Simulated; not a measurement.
# P2ZrH2O6, r2SCAN: a self-consistent calculation at fixed positions

Program: an electronic-structure code (development build), plane waves with its own PAW datasets. The cell is strained, with displaced atoms. It was generated, and needn't be a real material.

## Input

Lengths are in Å, energies in eV and positions fractional. Keys for the starting density, mixing and convergence are left out.

```yaml
crystal:
  lattice:
    - [5.328413, -0.020684, 0.018419]
    - [-2.68212, 4.641767, 0.038327]
    - [0.018967, 0.056521, 5.693447]
  atoms:
    - { symbol: P, position: [0.33539, 0.662818, 0.301876] }
    - { symbol: P, position: [0.666876, 0.330896, 0.701008] }
    - { symbol: Zr, position: [0.999609, 0.997003, 0.996776] }
    - { symbol: H, position: [0.329983, 0.666515, 0.553484] }
    - { symbol: H, position: [0.663843, 0.341401, 0.448839] }
    - { symbol: O, position: [0.183121, 0.817445, 0.215895] }
    - { symbol: O, position: [0.17266, 0.359875, 0.212492] }
    - { symbol: O, position: [0.639897, 0.826548, 0.208372] }
    - { symbol: O, position: [0.819413, 0.176506, 0.785636] }
    - { symbol: O, position: [0.815602, 0.636494, 0.786059] }
    - { symbol: O, position: [0.356403, 0.179545, 0.788384] }
kpoints:
  mp_grid: { grid: [4, 4, 3], shift: [0.5, 0.0, 0.0] }
magnetization:
  spin_polarized: false
scf:
  occupations: { method: fermi_dirac }
  lower_state_search: "off"
hamiltonian:
  pseudopotentials: { kind: paw }
  xc: r2scan
basis:
  ecutwfc: 500
```

## Result

- Free energy: -9166.2121 eV per cell, -833.2920 eV per atom (its zero depends on the PAW datasets)
- Energy extrapolated to zero smearing: -9166.2121 eV per cell
- Valence electrons: 60
- k-points at the start of the run: 24
- Spin: not polarised

Electrons near each atom are the smooth valence density's integral over a sphere (radii in Å: P 1.39, Zr 1.40, H 0.66, O 0.95). The spheres may overlap, only waves up to 11 Å⁻¹ are summed, and the values aren't ionic charges.

| Atom | Electrons |
|---|---|
| P 1 | 9.23 |
| P 2 | 9.14 |
| Zr 3 | 10.30 |
| H 4 | 0.75 |
| H 5 | 0.75 |
| O 6 | 6.00 |
| O 7 | 5.99 |
| O 8 | 6.03 |
| O 9 | 6.01 |
| O 10 | 6.00 |
| O 11 | 6.02 |

Long-wave Fourier components of the smooth valence density, as the integral over the cell of the density times exp(-iG·r), in electrons:

| h k l | d, Å | Re | Im |
|---|---|---|---|
| 0 0 1 | 5.692 | 13.2 | 0.21 |
| 1 -1 0 | 4.634 | 6.58 | 0.34 |
| 0 1 0 | 4.631 | 6.97 | 0.05 |
| 1 0 0 | 4.603 | 6.91 | 0.06 |
| 0 1 1 | 3.628 | 22.1 | 0.21 |
| 1 0 1 | 3.607 | -4.63 | 0.11 |
| 1 -1 -1 | 3.601 | -4.57 | -0.63 |
| 1 -1 1 | 3.587 | 22.0 | 0.89 |
| 0 1 -1 | 3.557 | -4.27 | -0.01 |
| 1 0 -1 | 3.551 | 21.5 | 0.17 |
| 0 0 2 | 2.846 | -19.0 | 0.09 |
| 1 -2 0 | 2.680 | 0.80 | 0.47 |
| 2 -1 0 | 2.664 | 0.69 | 0.38 |
| 1 1 0 | 2.662 | 0.61 | -0.11 |

This state isn't known to be the ground state.
